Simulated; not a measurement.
# TeClS3Cu3Ge2Cd2P4, r2SCAN: a self-consistent calculation at fixed positions

Program: an electronic-structure code (development build), plane waves with its own PAW datasets. The cell is a stack of two films. It was generated, and needn't be a real material.

## Input

Lengths are in Å, energies in eV and positions fractional. Keys for the starting density, mixing and convergence are left out.

```yaml
crystal:
  lattice:
    - [5.530283, 0.00426, -0.000499]
    - [0.264333, -5.538077, 0.060637]
    - [-0.001014, -0.123457, 11.207171]
  atoms:
    - { symbol: Te, position: [0.202689, 0.966703, 0.074686] }
    - { symbol: Cl, position: [0.540118, 0.331307, 0.204916] }
    - { symbol: S, position: [0.945958, 0.746305, 0.179237] }
    - { symbol: S, position: [0.938503, 0.273398, 0.413751] }
    - { symbol: S, position: [0.473245, 0.743768, 0.409031] }
    - { symbol: Cu, position: [0.70213, 0.48799, 0.053195] }
    - { symbol: Cu, position: [0.734354, 0.976485, 0.306361] }
    - { symbol: Cu, position: [0.17335, 0.554251, 0.324093] }
    - { symbol: Ge, position: [0.030107, 0.6263, 0.9269] }
    - { symbol: Ge, position: [0.971296, 0.118522, 0.691827] }
    - { symbol: Cd, position: [0.492493, 0.127202, 0.920335] }
    - { symbol: Cd, position: [0.543643, 0.632834, 0.683959] }
    - { symbol: P, position: [0.764169, 0.394814, 0.796666] }
    - { symbol: P, position: [0.198318, 0.317414, 0.544028] }
    - { symbol: P, position: [0.172415, 0.859087, 0.804092] }
    - { symbol: P, position: [0.745847, 0.947642, 0.541055] }
kpoints:
  mp_grid: { grid: [3, 3, 2], shift: [0.5, 0.5, 0.0] }
magnetization:
  spin_polarized: false
scf:
  occupations: { method: methfessel_paxton, width: 0.0121 }
  lower_state_search: "off"
hamiltonian:
  pseudopotentials: { kind: paw }
  xc: r2scan
total_charge: -2
basis:
  ecutwfc: 500
```

## Result

- Free energy: -58845.5880 eV per cell, -3677.8493 eV per atom (its zero depends on the PAW datasets)
- Energy extrapolated to zero smearing: -58845.5879 eV per cell
- Valence electrons: 188
- k-points at the start of the run: 10
- Spin: not polarised

Electrons near each atom are the smooth valence density's integral over a sphere (radii in Å: Te 1.40, Cl 1.28, S 1.32, Cu 1.40, Ge 1.40, Cd 1.40, P 1.39). The spheres may overlap, only waves up to 11 Å⁻¹ are summed, and the values aren't ionic charges.

| Atom | Electrons |
|---|---|
| Te 1 | 14.46 |
| Cl 2 | 6.38 |
| S 3 | 5.67 |
| S 4 | 5.56 |
| S 5 | 5.41 |
| Cu 6 | 18.66 |
| Cu 7 | 18.73 |
| Cu 8 | 18.72 |
| Ge 9 | 13.38 |
| Ge 10 | 13.56 |
| Cd 11 | 18.88 |
| Cd 12 | 19.00 |
| P 13 | 5.03 |
| P 14 | 4.62 |
| P 15 | 5.07 |
| P 16 | 4.48 |

Long-wave Fourier components of the smooth valence density, as its integral over the cell times exp(-iG·r), in electrons:

| h k l | d, Å | Re | Im |
|---|---|---|---|
| 0 0 1 | 11.205 | 21.4 | -7.66 |
| 0 0 2 | 5.603 | -9.20 | 9.47 |
| 0 1 0 | 5.537 | -5.00 | 9.06 |
| 1 0 0 | 5.524 | -3.27 | 14.0 |
| 0 1 1 | 5.008 | 4.90 | -3.65 |
| 1 0 -1 | 4.957 | -6.12 | 8.71 |
| 1 0 1 | 4.952 | -6.04 | -8.75 |
| 0 1 -1 | 4.921 | -7.16 | -5.94 |
| 1 1 0 | 4.006 | 8.20 | 5.91 |
| 0 1 2 | 3.982 | -2.22 | -4.52 |
| 1 0 -2 | 3.936 | -13.0 | -10.1 |
| 1 0 2 | 3.931 | 5.83 | -1.19 |
| 0 1 -2 | 3.896 | -4.64 | -12.9 |
| 1 -1 0 | 3.822 | -6.16 | -2.29 |

This state isn't known to be the ground state.
